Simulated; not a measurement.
# Hg4PtSb, PBE: a self-consistent calculation at fixed positions

Program: an electronic-structure code (development build), plane waves with its own PAW datasets. The cell is a crystal's, with a point defect. It was generated, and needn't be a real material.

## Input

Lengths are in Å, energies in eV and positions fractional. Keys for the starting density, mixing and convergence are left out.

```yaml
crystal:
  lattice:
    - [-3.303651, 3.322937, 3.263763]
    - [3.365197, -3.33375, 3.336122]
    - [3.347241, 3.37734, -3.274576]
  atoms:
    - { symbol: Hg, position: [0.50278, 0.461769, 0.483689] }
    - { symbol: Hg, position: [0.482068, 0.989191, 0.007401] }
    - { symbol: Hg, position: [0.032522, 0.960811, 0.511654] }
    - { symbol: Hg, position: [0.96071, 0.492309, 0.989996] }
    - { symbol: Pt, position: [0.980588, 0.983841, 0.968119] }
    - { symbol: Sb, position: [0.469635, 0.46337, 0.910005] }
kpoints:
  mp_grid: { grid: [4, 4, 4], shift: [0.0, 0.0, 0.0] }
magnetization:
  spin_polarized: false
scf:
  occupations: { method: methfessel_paxton, width: 0.0114 }
  lower_state_search: "off"
hamiltonian:
  pseudopotentials: { kind: paw }
  xc: pbe
basis:
  ecutwfc: 420
```

## Result

- Free energy: -74258.9298 eV per cell, -12376.4883 eV per atom (its zero depends on the PAW datasets)
- Energy extrapolated to zero smearing: -74258.9297 eV per cell
- Valence electrons: 113
- k-points at the start of the run: 36
- Spin: not polarised

Electrons near each atom are the smooth valence density's integral over a sphere (radii in Å: Hg 1.40, Pt 1.40, Sb 1.40). The spheres may overlap, only waves up to 11 Å⁻¹ are summed, and the values aren't ionic charges.

| Atom | Electrons |
|---|---|
| Hg 1 | 18.66 |
| Hg 2 | 18.60 |
| Hg 3 | 18.64 |
| Hg 4 | 18.62 |
| Pt 5 | 16.86 |
| Sb 6 | 13.28 |

Long-wave Fourier components of the smooth valence density, as its integral over the cell times exp(-iG·r), in electrons:

| h k l | d, Å | Re | Im |
|---|---|---|---|
| 0 0 1 | 4.773 | 24.4 | 8.98 |
| 0 1 0 | 4.750 | 3.08 | -0.79 |
| 1 -1 0 | 4.711 | 24.4 | -15.3 |
| 0 1 -1 | 4.710 | 4.01 | 1.63 |
| 1 0 0 | 4.693 | 2.23 | -1.32 |
| 1 0 -1 | 4.662 | 3.55 | 3.72 |
| 1 -1 -1 | 3.356 | -32.7 | -0.92 |
| 1 -1 1 | 3.350 | -31.9 | 12.9 |
| 1 1 -1 | 3.300 | -31.5 | -10.4 |
| 0 1 1 | 2.759 | 3.30 | -2.04 |
| 1 0 1 | 2.746 | 3.29 | 4.43 |
| 1 -2 0 | 2.738 | 0.55 | 1.48 |
| 0 1 -2 | 2.735 | 3.36 | 10.2 |
| 1 -2 1 | 2.729 | 4.08 | 5.59 |

This state isn't known to be the ground state.
